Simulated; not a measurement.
# F12Mg2Ni2, PBE: a self-consistent calculation at fixed positions

Program: an electronic-structure code (development build), plane waves with its own PAW datasets. The cell is a slab in vacuum. It was generated, and needn't be a real material.

## Input

Lengths are in Å, energies in eV and positions fractional. Keys for the starting density, mixing and convergence are left out.

```yaml
crystal:
  lattice:
    - [7.414314, 0.0, 0.0]
    - [0.399196, -5.206006, 0.0]
    - [0.0, 0.0, 21.34289615]
  atoms:
    - { symbol: F, position: [0.369076, 0.294036, 0.4095409] }
    - { symbol: F, position: [0.852425, 0.81279, 0.52891042] }
    - { symbol: F, position: [0.999651, 0.641923, 0.40443287] }
    - { symbol: F, position: [0.505718, 0.153734, 0.51763378] }
    - { symbol: F, position: [0.684695, 0.954034, 0.39825898] }
    - { symbol: F, position: [0.187048, 0.437162, 0.51360481] }
    - { symbol: F, position: [0.003314, 0.092582, 0.43595409] }
    - { symbol: F, position: [0.472048, 0.599417, 0.55235257] }
    - { symbol: F, position: [0.369551, 0.70881, 0.43457126] }
    - { symbol: F, position: [0.858437, 0.237707, 0.55761381] }
    - { symbol: F, position: [0.661536, 0.433874, 0.4501747] }
    - { symbol: F, position: [0.154272, 0.931501, 0.56619082] }
    - { symbol: Mg, position: [0.896296, 0.439756, 0.47769271] }
    - { symbol: Mg, position: [0.403097, 0.945028, 0.60174102] }
    - { symbol: Ni, position: [0.437715, 0.427283, 0.47772441], spin: 2.0 }
    - { symbol: Ni, position: [0.916358, 0.927717, 0.59107656], spin: -2.0 }
kpoints:
  mp_grid: { grid: [3, 4, 1], shift: [0.0, 0.5, 0.0] }
magnetization:
  spin_polarized: true
scf:
  occupations: { method: fermi_dirac, width: 0.13 }
hamiltonian:
  pseudopotentials: { kind: paw }
  xc: pbe
efield:
  axis: 3
  dipole_correction: true
basis:
  ecutwfc: 420
```

## Result

- Free energy: -25215.1699 eV per cell, -1575.9481 eV per atom (its zero depends on the PAW datasets)
- Energy extrapolated to zero smearing: -25214.9593 eV per cell
- Valence electrons: 140
- k-points at the start of the run: 6
- Spin: collinear
- Total spin moment of the cell: about -3.9 μB

Electrons near each atom are the smooth valence density's integral over a sphere (radii in Å: F 0.96, Mg 1.40, Ni 1.38). The spheres may overlap, only waves up to 11 Å⁻¹ are summed, and the values aren't ionic charges. The spin moments are the program's own, from other spheres that don't overlap.

| Atom | Electrons | Spin moment, μB |
|---|---|---|
| F 1 | 6.60 | -0.07 |
| F 2 | 6.89 | -0.16 |
| F 3 | 6.43 | -0.57 |
| F 4 | 6.74 | 0.00 |
| F 5 | 6.28 | -0.89 |
| F 6 | 6.61 | -0.01 |
| F 7 | 6.45 | -0.54 |
| F 8 | 6.70 | 0.00 |
| F 9 | 6.57 | -0.09 |
| F 10 | 6.74 | -0.12 |
| F 11 | 6.74 | -0.01 |
| F 12 | 6.70 | -0.08 |
| Mg 13 | 9.45 | 0.00 |
| Mg 14 | 8.80 | 0.02 |
| Ni 15 | 19.72 | -0.02 |
| Ni 16 | 19.15 | -1.30 |

Long-wave Fourier components of the smooth valence density, as its integral over the cell times exp(-iG·r), in electrons:

| h k l | d, Å | Re | Im |
|---|---|---|---|
| 0 0 1 | 21.343 | -127 | 2.00 |
| 0 0 2 | 10.671 | 93.5 | -3.00 |
| 1 0 0 | 7.393 | -1.66 | 2.17 |
| 0 0 3 | 7.114 | -49.8 | 2.56 |
| 1 0 1 | 6.985 | 2.00 | 4.69 |
| 1 0 -1 | 6.985 | 3.29 | -7.93 |
| 1 0 2 | 6.077 | -3.78 | -11.1 |
| 1 0 -2 | 6.077 | -6.92 | 11.6 |
| 0 0 4 | 5.336 | 8.93 | -0.82 |
| 0 1 0 | 5.206 | -0.43 | -1.37 |
| 1 0 3 | 5.126 | 6.27 | 15.4 |
| 1 0 -3 | 5.126 | 11.8 | -12.6 |
| 0 1 1 | 5.058 | -1.70 | 19.8 |
| 0 1 -1 | 5.058 | 10.7 | -13.1 |

This state isn't known to be the ground state.
